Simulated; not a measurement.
# Ba2Br2F2, PBE: a self-consistent calculation at fixed positions

Program: an electronic-structure code (development build), plane waves with its own PAW datasets. The cell is a slab in vacuum. It was generated, and needn't be a real material.

## Input

Lengths are in Å, energies in eV and positions fractional. Keys for the starting density, mixing and convergence are left out.

```yaml
crystal:
  lattice:
    - [4.441855, 0.0, 0.0]
    - [0.000539, 4.596686, 0.0]
    - [0.0, 0.0, 20.462447]
  atoms:
    - { symbol: Ba, position: [0.246042, 0.198342, 0.258437] }
    - { symbol: Ba, position: [0.760763, 0.741164, 0.116123] }
    - { symbol: Br, position: [0.241045, 0.231606, 0.060255] }
    - { symbol: Br, position: [0.737875, 0.684562, 0.32168] }
    - { symbol: F, position: [0.758707, 0.243221, 0.178581] }
    - { symbol: F, position: [0.238263, 0.754589, 0.186163] }
kpoints:
  mp_grid: { grid: [4, 4, 1], shift: [0.0, 0.5, 0.0] }
magnetization:
  spin_polarized: false
scf:
  occupations: { method: fermi_dirac }
  lower_state_search: "off"
hamiltonian:
  pseudopotentials: { kind: paw }
  xc: pbe
basis:
  ecutwfc: 420
```

## Result

- Free energy: -19094.8804 eV per cell, -3182.4801 eV per atom (its zero depends on the PAW datasets)
- Energy extrapolated to zero smearing: -19094.8804 eV per cell
- Valence electrons: 48
- k-points at the start of the run: 8
- Spin: not polarised

Electrons near each atom are the smooth valence density's integral over a sphere (radii in Å: Ba 1.40, Br 1.40, F 0.96). The spheres may overlap, only waves up to 11 Å⁻¹ are summed, and the values aren't ionic charges.

| Atom | Electrons |
|---|---|
| Ba 1 | 7.32 |
| Ba 2 | 7.35 |
| Br 3 | 6.11 |
| Br 4 | 6.09 |
| F 5 | 6.70 |
| F 6 | 6.71 |

Long-wave Fourier components of the smooth valence density, as the integral over the cell of the density times exp(-iG·r), in electrons:

| h k l | d, Å | Re | Im |
|---|---|---|---|
| 0 0 1 | 20.462 | 15.9 | -37.6 |
| 0 0 2 | 10.231 | -16.2 | -17.6 |
| 0 0 3 | 6.821 | -7.89 | 1.12 |
| 0 0 4 | 5.116 | -2.61 | -0.17 |
| 0 1 0 | 4.597 | 0.60 | -0.09 |
| 0 1 1 | 4.485 | 2.00 | -2.66 |
| 0 1 -1 | 4.485 | 0.48 | -1.69 |
| 1 0 0 | 4.442 | 1.26 | 0.00 |
| 1 0 1 | 4.341 | 1.56 | -2.64 |
| 1 0 -1 | 4.341 | 0.48 | -0.81 |
| 0 1 2 | 4.193 | -1.42 | -2.38 |
| 0 1 -2 | 4.193 | 0.40 | 0.98 |
| 0 0 5 | 4.093 | -0.42 | 2.56 |
| 1 0 2 | 4.074 | -0.59 | -1.15 |

This state isn't known to be the ground state.
